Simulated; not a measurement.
# S8K4Si4B, r2SCAN: a self-consistent calculation at fixed positions

Program: an electronic-structure code (development build), plane waves with its own PAW datasets. The cell is a crystal's, with a point defect. It was generated, and needn't be a real material.

## Input

Lengths are in Å, energies in eV and positions fractional. Keys for the starting density, mixing and convergence are left out.

```yaml
crystal:
  lattice:
    - [5.130571, 2.985649, 0.01391]
    - [-1.685451, 2.942799, 0.014841]
    - [-0.002257, 0.081794, 16.424745]
  atoms:
    - { symbol: S, position: [0.149983, 0.552806, 0.168948] }
    - { symbol: S, position: [0.685972, 0.009269, 0.145195] }
    - { symbol: S, position: [0.345052, 0.06065, 0.656696] }
    - { symbol: S, position: [0.824452, 0.533526, 0.655377] }
    - { symbol: S, position: [0.148909, 0.490316, 0.349721] }
    - { symbol: S, position: [0.648831, 0.994957, 0.34028] }
    - { symbol: S, position: [0.325787, 0.956333, 0.844422] }
    - { symbol: S, position: [0.84891, 0.458153, 0.838752] }
    - { symbol: K, position: [0.992499, 0.990168, 0.993272] }
    - { symbol: K, position: [0.512306, 0.489056, 0.996309] }
    - { symbol: K, position: [0.005662, 0.971457, 0.498165] }
    - { symbol: K, position: [0.517363, 0.518304, 0.501994] }
    - { symbol: Si, position: [0.005126, 0.973874, 0.24778] }
    - { symbol: Si, position: [0.492748, 0.502248, 0.253162] }
    - { symbol: Si, position: [0.011101, 0.034325, 0.746641] }
    - { symbol: Si, position: [0.527633, 0.479966, 0.746057] }
    - { symbol: B, position: [0.123565, 0.536535, 0.69972] }
kpoints:
  mp_grid: { grid: [3, 5, 2], shift: [0.5, 0.0, 0.0] }
magnetization:
  spin_polarized: false
scf:
  occupations: { method: gaussian, width: 0.1905 }
  lower_state_search: "off"
hamiltonian:
  pseudopotentials: { kind: paw }
  xc: r2scan
total_charge: -1
basis:
  ecutwfc: 500
```

## Result

- Free energy: -16122.8195 eV per cell, -948.4011 eV per atom (its zero depends on the PAW datasets)
- Energy extrapolated to zero smearing: -16122.7760 eV per cell
- Valence electrons: 104
- k-points at the start of the run: 16
- Spin: not polarised

Electrons near each atom are the smooth valence density's integral over a sphere (radii in Å: S 1.32, K 1.40, Si 1.40, B 1.15). The spheres may overlap, only waves up to 11 Å⁻¹ are summed, and the values aren't ionic charges.

| Atom | Electrons |
|---|---|
| S 1 | 5.55 |
| S 2 | 5.32 |
| S 3 | 5.52 |
| S 4 | 5.67 |
| S 5 | 5.38 |
| S 6 | 5.41 |
| S 7 | 5.35 |
| S 8 | 5.46 |
| K 9 | 7.90 |
| K 10 | 7.90 |
| K 11 | 7.90 |
| K 12 | 7.90 |
| Si 13 | 3.44 |
| Si 14 | 3.16 |
| Si 15 | 3.95 |
| Si 16 | 3.35 |
| B 17 | 3.19 |

Long-wave Fourier components of the smooth valence density, as its integral over the cell times exp(-iG·r), in electrons:

| h k l | d, Å | Re | Im |
|---|---|---|---|
| 0 0 1 | 16.424 | -1.38 | 3.48 |
| 0 0 2 | 8.212 | -0.19 | -0.65 |
| 1 0 0 | 5.936 | 2.83 | 0.33 |
| 1 0 1 | 5.591 | 1.49 | 2.29 |
| 1 0 -1 | 5.574 | -1.31 | 0.54 |
| 0 0 3 | 5.475 | 2.16 | -0.49 |
| 1 0 2 | 4.821 | -1.12 | 2.94 |
| 1 0 -2 | 4.800 | -3.20 | 2.91 |
| 0 0 4 | 4.106 | 10.6 | 3.45 |
| 1 0 3 | 4.034 | -0.37 | -1.27 |
| 1 0 -3 | 4.015 | -1.59 | 0.64 |
| 0 1 0 | 3.391 | -1.69 | 2.01 |
| 1 0 4 | 3.384 | 3.01 | 2.70 |
| 1 0 -4 | 3.369 | -1.77 | -2.99 |

This state isn't known to be the ground state.
